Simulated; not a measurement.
# S4Na6Pd2, LDA +U: a self-consistent calculation at fixed positions

Program: an electronic-structure code (development build), plane waves with its own PAW datasets. The cell is a known structure type with other elements put in, then strained and with its atoms displaced. It was generated, and needn't be a real material.

## Input

Lengths are in Å, energies in eV and positions fractional. Keys for the starting density, mixing and convergence are left out.

```yaml
crystal:
  lattice:
    - [3.917515, 1.852351, 5.565873]
    - [-3.840792, 1.957324, 5.471686]
    - [0.129271, -4.288588, 5.708418]
  atoms:
    - { symbol: S, position: [0.112323, 0.166531, 0.096489] }
    - { symbol: S, position: [0.372464, 0.364355, 0.38333] }
    - { symbol: S, position: [0.856584, 0.840342, 0.864825] }
    - { symbol: S, position: [0.627068, 0.618966, 0.647232] }
    - { symbol: Na, position: [0.003857, 0.544803, 0.237892] }
    - { symbol: Na, position: [0.25748, 0.948883, 0.51731] }
    - { symbol: Na, position: [0.545941, 0.247191, 0.960064] }
    - { symbol: Na, position: [0.03657, 0.441303, 0.739105] }
    - { symbol: Na, position: [0.714532, 0.063334, 0.462179] }
    - { symbol: Na, position: [0.461485, 0.77524, 0.015287] }
    - { symbol: Pd, position: [0.959083, 0.974706, 0.037372] }
    - { symbol: Pd, position: [0.480995, 0.508343, 0.50251] }
kpoints:
  mp_grid: { grid: [3, 3, 3], shift: [0.0, 0.5, 0.5] }
magnetization:
  spin_polarized: false
scf:
  occupations: { method: fermi_dirac, width: 0.0557 }
  lower_state_search: "off"
hamiltonian:
  pseudopotentials: { kind: paw }
  xc: lda
  hubbard:
    projectors: all-electron-ortho-atomic
    sites: [{ species: Pd, l: d, u_eff: 3.46 }]
basis:
  ecutwfc: 420
```

## Result

- Free energy: -25972.9469 eV per cell, -2164.4122 eV per atom (its zero depends on the PAW datasets)
- Energy extrapolated to zero smearing: -25972.8789 eV per cell
- Valence electrons: 114
- k-points at the start of the run: 14
- Spin: not polarised

Electrons near each atom are the smooth valence density's integral over a sphere (radii in Å: S 1.32, Na 1.40, Pd 1.40). The spheres may overlap, only waves up to 11 Å⁻¹ are summed, and the values aren't ionic charges.

| Atom | Electrons |
|---|---|
| S 1 | 5.29 |
| S 2 | 5.54 |
| S 3 | 5.27 |
| S 4 | 5.32 |
| Na 5 | 8.32 |
| Na 6 | 8.27 |
| Na 7 | 8.33 |
| Na 8 | 8.41 |
| Na 9 | 8.35 |
| Na 10 | 8.33 |
| Pd 11 | 17.45 |
| Pd 12 | 17.68 |

Eigenvalues of the Hubbard occupation matrices (for one spin):

- Pd 11 4d: 0.88 0.92 0.96 0.99 0.99
- Pd 12 4d: 0.88 0.90 0.94 0.99 1.00

Long-wave Fourier components of the smooth valence density, as its integral over the cell times exp(-iG·r), in electrons:

| h k l | d, Å | Re | Im |
|---|---|---|---|
| 0 1 0 | 6.074 | -0.73 | 1.60 |
| 1 0 0 | 6.028 | -2.23 | 1.02 |
| 0 0 1 | 5.914 | 0.35 | -1.70 |
| 1 1 1 | 5.573 | 1.84 | -0.04 |
| 1 0 1 | 5.341 | 21.7 | 1.88 |
| 0 1 1 | 5.156 | 22.2 | -2.20 |
| 1 1 0 | 4.838 | 17.5 | 8.14 |
| 1 -1 0 | 3.877 | 17.0 | 5.34 |
| 0 1 -1 | 3.682 | 21.3 | 6.33 |
| 1 0 -1 | 3.600 | 23.6 | 10.1 |
| 1 1 2 | 3.561 | 22.9 | -1.04 |
| 2 1 1 | 3.496 | 23.4 | 8.86 |
| 1 2 1 | 3.460 | 13.9 | 1.33 |
| 1 -1 1 | 3.295 | 1.33 | 0.09 |

This state isn't known to be the ground state.
